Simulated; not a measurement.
# Ti2Si2Cu2, r2SCAN: a self-consistent calculation at fixed positions

Program: an electronic-structure code (development build), plane waves with its own PAW datasets. The cell is a known structure type with other elements put in, at an estimated volume. It was generated, and needn't be a real material.

## Input

Lengths are in Å, energies in eV and positions fractional. Keys for the starting density, mixing and convergence are left out.

```yaml
crystal:
  lattice:
    - [3.624111, 0.0, 0.0]
    - [0.0, 3.624111, 0.0]
    - [0.0, 0.0, 6.820967]
  atoms:
    - { symbol: Ti, position: [0.75, 0.25, 0.0] }
    - { symbol: Ti, position: [0.25, 0.75, 0.0] }
    - { symbol: Si, position: [0.25, 0.25, 0.2324] }
    - { symbol: Si, position: [0.75, 0.75, 0.7676] }
    - { symbol: Cu, position: [0.25, 0.25, 0.6519] }
    - { symbol: Cu, position: [0.75, 0.75, 0.3481] }
kpoints:
  mp_grid: { grid: [5, 5, 3], shift: [0.0, 0.0, 0.0] }
magnetization:
  spin_polarized: false
scf:
  occupations: { method: cold, width: 0.0453 }
  lower_state_search: "off"
hamiltonian:
  pseudopotentials: { kind: paw }
  xc: r2scan
basis:
  ecutwfc: 500
```

## Result

- Free energy: -19547.5594 eV per cell, -3257.9266 eV per atom (its zero depends on the PAW datasets)
- Energy extrapolated to zero smearing: -19547.5588 eV per cell
- Valence electrons: 70
- k-points at the start of the run: 12
- Spin: not polarised

Electrons near each atom are the smooth valence density's integral over a sphere (radii in Å: Ti 1.40, Si 1.40, Cu 1.40). The spheres may overlap, only waves up to 11 Å⁻¹ are summed, and the values aren't ionic charges.

| Atom | Electrons |
|---|---|
| Ti 1 | 11.65 |
| Ti 2 | 11.65 |
| Si 3 | 3.71 |
| Si 4 | 3.71 |
| Cu 5 | 18.36 |
| Cu 6 | 18.36 |

Long-wave Fourier components of the smooth valence density, as the integral over the cell of the density times exp(-iG·r), in electrons:

| h k l | d, Å | Re | Im |
|---|---|---|---|
| 0 0 1 | 6.821 | 1.52 | 0.00 |
| 0 0 2 | 3.410 | 3.09 | 0.00 |
| 0 1 1 | 3.200 | 21.9 | 0.00 |
| 0 1 -1 | 3.200 | -21.9 | 0.00 |
| 1 0 1 | 3.200 | 21.9 | 0.00 |
| 1 0 -1 | 3.200 | -21.9 | 0.00 |
| 1 1 0 | 2.563 | -15.4 | 0.00 |
| 1 -1 0 | 2.563 | 15.4 | 0.00 |
| 0 1 2 | 2.484 | -25.3 | 0.00 |
| 0 1 -2 | 2.484 | 25.3 | 0.00 |
| 1 0 2 | 2.484 | -25.3 | 0.00 |
| 1 0 -2 | 2.484 | 25.3 | 0.00 |
| 1 1 1 | 2.399 | 26.6 | 0.00 |
| 1 1 -1 | 2.399 | 26.6 | 0.00 |

This state isn't known to be the ground state.
